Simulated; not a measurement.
# Ca8H16, r2SCAN: a self-consistent calculation at fixed positions

Program: an electronic-structure code (development build), plane waves with its own PAW datasets. The cell is a slab in vacuum. It was generated, and needn't be a real material.

## Input

Lengths are in Å, energies in eV and positions fractional. Keys for the starting density, mixing and convergence are left out.

```yaml
crystal:
  lattice:
    - [3.633998, 0.0, 0.0]
    - [0.038144, 7.018746, 0.0]
    - [0.0, 0.0, 19.860756]
  atoms:
    - { symbol: Ca, position: [0.240502, 0.382088, 0.174043] }
    - { symbol: Ca, position: [0.289597, 0.348396, 0.480534] }
    - { symbol: Ca, position: [0.777068, 0.864901, 0.169492] }
    - { symbol: Ca, position: [0.751535, 0.850146, 0.47608] }
    - { symbol: Ca, position: [0.254027, 0.111569, 0.028234] }
    - { symbol: Ca, position: [0.285395, 0.070983, 0.330497] }
    - { symbol: Ca, position: [0.765775, 0.61201, 0.01688] }
    - { symbol: Ca, position: [0.776042, 0.585914, 0.322776] }
    - { symbol: H, position: [0.228414, 0.046974, 0.1356] }
    - { symbol: H, position: [0.303912, 0.034842, 0.440394] }
    - { symbol: H, position: [0.753071, 0.549872, 0.209114] }
    - { symbol: H, position: [0.775421, 0.503874, 0.512259] }
    - { symbol: H, position: [0.250179, 0.400162, 0.28678] }
    - { symbol: H, position: [0.274103, 0.388105, 0.600697] }
    - { symbol: H, position: [0.738984, 0.917837, 0.05157] }
    - { symbol: H, position: [0.78095, 0.905795, 0.35897] }
    - { symbol: H, position: [0.269509, 0.661189, 0.106559] }
    - { symbol: H, position: [0.315446, 0.639476, 0.411475] }
    - { symbol: H, position: [0.773742, 0.16352, 0.242804] }
    - { symbol: H, position: [0.745326, 0.126536, 0.548629] }
    - { symbol: H, position: [0.278543, 0.808854, 0.257763] }
    - { symbol: H, position: [0.29559, 0.779629, 0.566199] }
    - { symbol: H, position: [0.746431, 0.313169, 0.085623] }
    - { symbol: H, position: [0.793877, 0.298291, 0.393377] }
kpoints:
  mp_grid: { grid: [5, 3, 1], shift: [0.5, 0.5, 0.0] }
magnetization:
  spin_polarized: false
scf:
  occupations: { method: fermi_dirac }
  lower_state_search: "off"
hamiltonian:
  pseudopotentials: { kind: paw }
  xc: r2scan
basis:
  ecutwfc: 500
```

## Result

- Free energy: -14834.6703 eV per cell, -618.1113 eV per atom (its zero depends on the PAW datasets)
- Energy extrapolated to zero smearing: -14834.5568 eV per cell
- Valence electrons: 96
- k-points at the start of the run: 8
- Spin: not polarised

Electrons near each atom are the smooth valence density's integral over a sphere (radii in Å: Ca 1.40, H 0.66). The spheres may overlap, only waves up to 11 Å⁻¹ are summed, and the values aren't ionic charges.

| Atom | Electrons |
|---|---|
| Ca 1 | 8.40 |
| Ca 2 | 8.39 |
| Ca 3 | 8.38 |
| Ca 4 | 8.35 |
| Ca 5 | 8.38 |
| Ca 6 | 8.42 |
| Ca 7 | 8.34 |
| Ca 8 | 8.38 |
| H 9 | 0.68 |
| H 10 | 0.69 |
| H 11 | 0.69 |
| H 12 | 0.64 |
| H 13 | 0.67 |
| H 14 | 0.45 |
| H 15 | 0.68 |
| H 16 | 0.69 |
| H 17 | 0.63 |
| H 18 | 0.63 |
| H 19 | 0.62 |
| H 20 | 0.54 |
| H 21 | 0.64 |
| H 22 | 0.52 |
| H 23 | 0.63 |
| H 24 | 0.63 |

Long-wave Fourier components of the smooth valence density, as the integral over the cell of the density times exp(-iG·r), in electrons:

| h k l | d, Å | Re | Im |
|---|---|---|---|
| 0 0 1 | 19.861 | -3.63 | -47.1 |
| 0 0 2 | 9.930 | 16.1 | -2.89 |
| 0 1 0 | 7.019 | -0.22 | 0.99 |
| 0 0 3 | 6.620 | -1.63 | -10.2 |
| 0 1 1 | 6.618 | 1.04 | 0.43 |
| 0 1 -1 | 6.618 | -1.17 | 1.38 |
| 0 1 2 | 5.732 | 0.47 | 0.22 |
| 0 1 -2 | 5.732 | 2.07 | -1.33 |
| 0 0 4 | 4.965 | 13.6 | -3.12 |
| 0 1 3 | 4.816 | 0.79 | -3.68 |
| 0 1 -3 | 4.816 | 1.27 | 5.06 |
| 0 1 4 | 4.053 | -4.14 | -1.73 |
| 0 1 -4 | 4.053 | -2.01 | 1.80 |
| 0 0 5 | 3.972 | -0.35 | 2.16 |

This state isn't known to be the ground state.
